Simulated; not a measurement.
# Si2I6, r2SCAN: a self-consistent calculation at fixed positions

Program: an electronic-structure code (development build), plane waves with its own PAW datasets. The cell is a known structure type with other elements put in, at an estimated volume. It was generated, and needn't be a real material.

## Input

Lengths are in Å, energies in eV and positions fractional. Keys for the starting density, mixing and convergence are left out.

```yaml
crystal:
  lattice:
    - [3.60405, 6.242394, 0.0]
    - [-3.60405, 6.242394, 0.0]
    - [0.0, 0.0, 7.481007]
  atoms:
    - { symbol: Si, position: [0.6667, 0.6666, 0.25] }
    - { symbol: Si, position: [0.3334, 0.3333, 0.75] }
    - { symbol: I, position: [0.35498, 0.96175, 0.25] }
    - { symbol: I, position: [0.03825, 0.31673, 0.75] }
    - { symbol: I, position: [0.68327, 0.35498, 0.25] }
    - { symbol: I, position: [0.64502, 0.03825, 0.75] }
    - { symbol: I, position: [0.96175, 0.68327, 0.25] }
    - { symbol: I, position: [0.31673, 0.64502, 0.75] }
kpoints:
  mp_grid: { grid: [3, 3, 3], shift: [0.0, 0.0, 0.0] }
magnetization:
  spin_polarized: false
scf:
  occupations: { method: fermi_dirac }
  lower_state_search: "off"
hamiltonian:
  pseudopotentials: { kind: paw }
  xc: r2scan
basis:
  ecutwfc: 500
```

## Result

- Free energy: -46442.6920 eV per cell, -5805.3365 eV per atom (its zero depends on the PAW datasets)
- Energy extrapolated to zero smearing: -46442.5709 eV per cell
- Valence electrons: 110
- k-points at the start of the run: 10
- Spin: not polarised

Electrons near each atom are the smooth valence density's integral over a sphere (radii in Å: Si 1.40, I 1.40). The spheres may overlap, only waves up to 11 Å⁻¹ are summed, and the values aren't ionic charges.

| Atom | Electrons |
|---|---|
| Si 1 | 4.29 |
| Si 2 | 4.29 |
| I 3 | 15.27 |
| I 4 | 15.27 |
| I 5 | 15.27 |
| I 6 | 15.27 |
| I 7 | 15.27 |
| I 8 | 15.27 |

Long-wave Fourier components of the smooth valence density, as its integral over the cell times exp(-iG·r), in electrons:

| h k l | d, Å | Re | Im |
|---|---|---|---|
| 0 1 0 | 6.242 | -4.39 | 0.00 |
| 1 0 0 | 6.242 | -4.39 | 0.00 |
| 1 1 0 | 6.242 | -4.39 | 0.00 |
| 0 1 1 | 4.793 | 13.9 | 0.00 |
| 0 1 -1 | 4.793 | -13.9 | 0.00 |
| 1 0 1 | 4.793 | 13.9 | 0.00 |
| 1 0 -1 | 4.793 | -13.9 | 0.00 |
| 1 1 1 | 4.793 | -13.9 | 0.00 |
| 1 1 -1 | 4.793 | 13.9 | 0.00 |
| 0 0 2 | 3.740 | -74.2 | 0.00 |
| 1 -1 0 | 3.604 | -30.1 | 0.00 |
| 1 2 0 | 3.604 | -30.1 | 0.00 |
| 2 1 0 | 3.604 | -30.1 | 0.00 |
| 1 -1 1 | 3.247 | -53.6 | 0.00 |

This state isn't known to be the ground state.
